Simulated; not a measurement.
# Y4Ge8Rh8, r2SCAN: a self-consistent calculation at fixed positions

Program: an electronic-structure code (development build), plane waves with its own PAW datasets. The cell is disordered. It was generated, and needn't be a real material.

## Input

Lengths are in Å, energies in eV and positions fractional. Keys for the starting density, mixing and convergence are left out.

```yaml
crystal:
  lattice:
    - [6.738834, -0.327077, -0.531567]
    - [-0.423913, 7.958383, 0.025916]
    - [-1.670964, 0.122821, 6.811158]
  atoms:
    - { symbol: "Y", position: [0.261271, 0.024353, 0.777887] }
    - { symbol: "Y", position: [0.645048, 0.181476, 0.539896] }
    - { symbol: "Y", position: [0.386329, 0.469338, 0.608222] }
    - { symbol: "Y", position: [0.663779, 0.786726, 0.511615] }
    - { symbol: Ge, position: [0.030196, 0.85281, 0.995945] }
    - { symbol: Ge, position: [0.690621, 0.651835, 0.90225] }
    - { symbol: Ge, position: [0.689927, 0.945307, 0.86956] }
    - { symbol: Ge, position: [0.064545, 0.221584, 0.457278] }
    - { symbol: Ge, position: [0.494692, 0.723463, 0.10446] }
    - { symbol: Ge, position: [0.862001, 0.75205, 0.22742] }
    - { symbol: Ge, position: [0.31132, 0.338195, 0.952269] }
    - { symbol: Ge, position: [0.188174, 0.681855, 0.831191] }
    - { symbol: Rh, position: [0.076451, 0.173587, 0.113688], spin: 1.0 }
    - { symbol: Rh, position: [0.218629, 0.784559, 0.465286], spin: 1.0 }
    - { symbol: Rh, position: [0.980823, 0.471039, 0.976663], spin: 1.0 }
    - { symbol: Rh, position: [0.95727, 0.466181, 0.599719], spin: 1.0 }
    - { symbol: Rh, position: [0.771249, 0.038755, 0.235035], spin: 1.0 }
    - { symbol: Rh, position: [0.737224, 0.453495, 0.224617], spin: 1.0 }
    - { symbol: Rh, position: [0.377317, 0.978333, 0.208922], spin: 1.0 }
    - { symbol: Rh, position: [0.641999, 0.240887, 0.936424], spin: 1.0 }
kpoints:
  mp_grid: { grid: [3, 3, 3], shift: [0.5, 0.0, 0.5] }
magnetization:
  spin_polarized: true
scf:
  occupations: { method: fermi_dirac, width: 0.035 }
hamiltonian:
  pseudopotentials: { kind: paw }
  xc: r2scan
basis:
  ecutwfc: 500
```

## Result

- Free energy: -101183.6947 eV per cell, -5059.1847 eV per atom (its zero depends on the PAW datasets)
- Energy extrapolated to zero smearing: -101183.6702 eV per cell
- Valence electrons: 292
- k-points at the start of the run: 14
- Spin: collinear, with every site's spin moment under 0.01 μB

Electrons near each atom are the smooth valence density's integral over a sphere (radii in Å: Y 1.40, Ge 1.40, Rh 1.40). The spheres may overlap, only waves up to 11 Å⁻¹ are summed, and the values aren't ionic charges.

| Atom | Electrons |
|---|---|
| Y 1 | 9.08 |
| Y 2 | 8.98 |
| Y 3 | 9.07 |
| Y 4 | 9.07 |
| Ge 5 | 13.52 |
| Ge 6 | 13.62 |
| Ge 7 | 13.46 |
| Ge 8 | 13.23 |
| Ge 9 | 13.42 |
| Ge 10 | 13.65 |
| Ge 11 | 13.10 |
| Ge 12 | 13.44 |
| Rh 13 | 16.42 |
| Rh 14 | 16.28 |
| Rh 15 | 16.43 |
| Rh 16 | 16.41 |
| Rh 17 | 16.59 |
| Rh 18 | 16.31 |
| Rh 19 | 16.52 |
| Rh 20 | 16.53 |

Long-wave Fourier components of the smooth valence density, as its integral over the cell times exp(-iG·r), in electrons:

| h k l | d, Å | Re | Im |
|---|---|---|---|
| 0 1 0 | 7.929 | 3.41 | 9.93 |
| 0 0 1 | 6.659 | 47.7 | -15.7 |
| 1 0 0 | 6.395 | 19.4 | 17.3 |
| 1 0 -1 | 5.563 | -23.7 | 17.8 |
| 1 -1 0 | 5.229 | -18.7 | 0.86 |
| 0 1 1 | 5.103 | 3.39 | -25.0 |
| 0 1 -1 | 5.095 | 1.60 | 28.0 |
| 1 1 0 | 4.760 | -14.3 | -14.0 |
| 1 -1 -1 | 4.747 | 17.6 | 3.10 |
| 1 1 -1 | 4.383 | 20.5 | 12.2 |
| 1 0 1 | 4.026 | 13.1 | 7.18 |
| 0 2 0 | 3.964 | -13.4 | 7.81 |
| 1 -1 1 | 3.679 | 15.3 | -20.2 |
| 1 -2 0 | 3.524 | -3.75 | 12.6 |

This state isn't known to be the ground state.
